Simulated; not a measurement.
# Ag2La2Ge4, r2SCAN: a self-consistent calculation at fixed positions

Program: an electronic-structure code (development build), plane waves with its own PAW datasets. The cell is a known structure type with other elements put in, at an estimated volume, with no exact symmetry. It was generated, and needn't be a real material.

## Input

Lengths are in Å, energies in eV and positions fractional. Keys for the starting density, mixing and convergence are left out.

```yaml
crystal:
  lattice:
    - [4.06993076, 0.0046919, -0.00944158]
    - [0.0046919, 4.07908639, -0.01736869]
    - [-0.02336383, -0.04298132, 10.00466072]
  atoms:
    - { symbol: Ag, position: [0.734691, 0.229697, 0.007552] }
    - { symbol: Ag, position: [0.1916, 0.774339, 0.967804] }
    - { symbol: La, position: [0.279587, 0.194184, 0.760732] }
    - { symbol: La, position: [0.728753, 0.78672, 0.22055] }
    - { symbol: Ge, position: [0.28735, 0.185037, 0.322091] }
    - { symbol: Ge, position: [0.728168, 0.745039, 0.686956] }
    - { symbol: Ge, position: [0.76112, 0.229214, 0.502741] }
    - { symbol: Ge, position: [0.226681, 0.796724, 0.472795] }
kpoints:
  mp_grid: { grid: [5, 5, 2], shift: [0.5, 0.5, 0.5] }
magnetization:
  spin_polarized: false
scf:
  occupations: { method: fermi_dirac, width: 0.0115 }
  lower_state_search: "off"
hamiltonian:
  pseudopotentials: { kind: paw }
  xc: r2scan
basis:
  ecutwfc: 500
```

## Result

- Free energy: -44947.3871 eV per cell, -5618.4234 eV per atom (its zero depends on the PAW datasets)
- Energy extrapolated to zero smearing: -44947.3857 eV per cell
- Valence electrons: 116
- k-points at the start of the run: 25
- Spin: not polarised

Electrons near each atom are the smooth valence density's integral over a sphere (radii in Å: Ag 1.40, La 1.40, Ge 1.40). The spheres may overlap, only waves up to 11 Å⁻¹ are summed, and the values aren't ionic charges.

| Atom | Electrons |
|---|---|
| Ag 1 | 18.22 |
| Ag 2 | 18.20 |
| La 3 | 8.42 |
| La 4 | 8.41 |
| Ge 5 | 13.35 |
| Ge 6 | 13.06 |
| Ge 7 | 12.98 |
| Ge 8 | 13.19 |

Long-wave Fourier components of the smooth valence density, as its integral over the cell times exp(-iG·r), in electrons:

| h k l | d, Å | Re | Im |
|---|---|---|---|
| 0 0 1 | 10.004 | 0.87 | 1.22 |
| 0 0 2 | 5.002 | 24.3 | 7.69 |
| 0 1 0 | 4.079 | 16.6 | 0.70 |
| 1 0 0 | 4.070 | 0.23 | 1.22 |
| 0 1 -1 | 3.788 | 8.33 | 4.67 |
| 1 0 -1 | 3.776 | 10.1 | 0.59 |
| 0 1 1 | 3.766 | -12.1 | -2.75 |
| 1 0 1 | 3.764 | -4.35 | 3.51 |
| 0 0 3 | 3.335 | 21.7 | -1.03 |
| 0 1 -2 | 3.175 | -3.63 | -7.89 |
| 1 0 -2 | 3.164 | -17.5 | -0.06 |
| 1 0 2 | 3.150 | 35.3 | 3.33 |
| 0 1 2 | 3.148 | 9.19 | 1.58 |
| 1 1 0 | 2.884 | 16.8 | 1.02 |

This state isn't known to be the ground state.
